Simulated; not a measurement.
# F12Y4, r2SCAN: a self-consistent calculation at fixed positions

Program: an electronic-structure code (development build), plane waves with its own PAW datasets. The cell is a known structure type with other elements put in, then strained and with its atoms displaced. It was generated, and needn't be a real material.

## Input

Lengths are in Å, energies in eV and positions fractional. Keys for the starting density, mixing and convergence are left out.

```yaml
crystal:
  lattice:
    - [6.333899, 0.116103, -0.080145]
    - [0.12669, 6.66988, -0.041807]
    - [-0.057112, -0.027302, 4.507657]
  atoms:
    - { symbol: F, position: [0.034535, 0.220122, 0.92538] }
    - { symbol: F, position: [0.45167, 0.773755, 0.421424] }
    - { symbol: F, position: [0.505775, 0.290877, 0.593069] }
    - { symbol: F, position: [0.953658, 0.768404, 0.122054] }
    - { symbol: F, position: [0.16374, 0.063528, 0.346091] }
    - { symbol: F, position: [0.341866, 0.940386, 0.872597] }
    - { symbol: F, position: [0.658451, 0.432639, 0.105075] }
    - { symbol: F, position: [0.816602, 0.572313, 0.624713] }
    - { symbol: F, position: [0.831576, 0.926296, 0.636925] }
    - { symbol: F, position: [0.630358, 0.058366, 0.089621] }
    - { symbol: F, position: [0.311459, 0.587859, 0.911119] }
    - { symbol: F, position: [0.151395, 0.449729, 0.337168] }
    - { symbol: "Y", position: [0.365167, 0.260733, 0.024251] }
    - { symbol: "Y", position: [0.132574, 0.734489, 0.535156] }
    - { symbol: "Y", position: [0.849806, 0.23771, 0.430338] }
    - { symbol: "Y", position: [0.603816, 0.76932, 0.886599] }
kpoints:
  mp_grid: { grid: [3, 3, 4], shift: [0.0, 0.0, 0.0] }
magnetization:
  spin_polarized: false
scf:
  occupations: { method: fermi_dirac, width: 0.0299 }
  lower_state_search: "off"
hamiltonian:
  pseudopotentials: { kind: paw }
  xc: r2scan
basis:
  ecutwfc: 500
```

## Result

- Free energy: -25190.6063 eV per cell, -1574.4129 eV per atom (its zero depends on the PAW datasets)
- Energy extrapolated to zero smearing: -25190.6063 eV per cell
- Valence electrons: 128
- k-points at the start of the run: 19
- Spin: not polarised

Electrons near each atom are the smooth valence density's integral over a sphere (radii in Å: F 0.96, Y 1.40). The spheres may overlap, only waves up to 11 Å⁻¹ are summed, and the values aren't ionic charges.

| Atom | Electrons |
|---|---|
| F 1 | 6.77 |
| F 2 | 6.80 |
| F 3 | 6.77 |
| F 4 | 6.77 |
| F 5 | 6.78 |
| F 6 | 6.87 |
| F 7 | 6.79 |
| F 8 | 6.79 |
| F 9 | 6.81 |
| F 10 | 6.84 |
| F 11 | 6.82 |
| F 12 | 6.81 |
| Y 13 | 9.02 |
| Y 14 | 9.01 |
| Y 15 | 8.67 |
| Y 16 | 9.15 |

Long-wave Fourier components of the smooth valence density, as its integral over the cell times exp(-iG·r), in electrons:

| h k l | d, Å | Re | Im |
|---|---|---|---|
| 0 1 0 | 6.666 | 2.08 | 2.34 |
| 1 0 0 | 6.329 | -2.85 | -2.49 |
| 1 1 0 | 4.677 | 0.40 | 0.99 |
| 1 -1 0 | 4.507 | -0.44 | 0.17 |
| 0 0 1 | 4.506 | 3.10 | 0.40 |
| 0 1 -1 | 3.754 | 12.2 | -5.55 |
| 1 0 -1 | 3.715 | -10.0 | 3.59 |
| 0 1 1 | 3.713 | -7.23 | -3.03 |
| 1 0 1 | 3.628 | -16.8 | -8.84 |
| 0 2 0 | 3.333 | -13.6 | 2.49 |
| 1 1 -1 | 3.289 | -9.84 | 2.11 |
| 1 1 1 | 3.203 | -6.32 | -1.63 |
| 1 -1 -1 | 3.203 | 8.12 | -0.59 |
| 1 -1 1 | 3.171 | 5.52 | 5.46 |

This state isn't known to be the ground state.
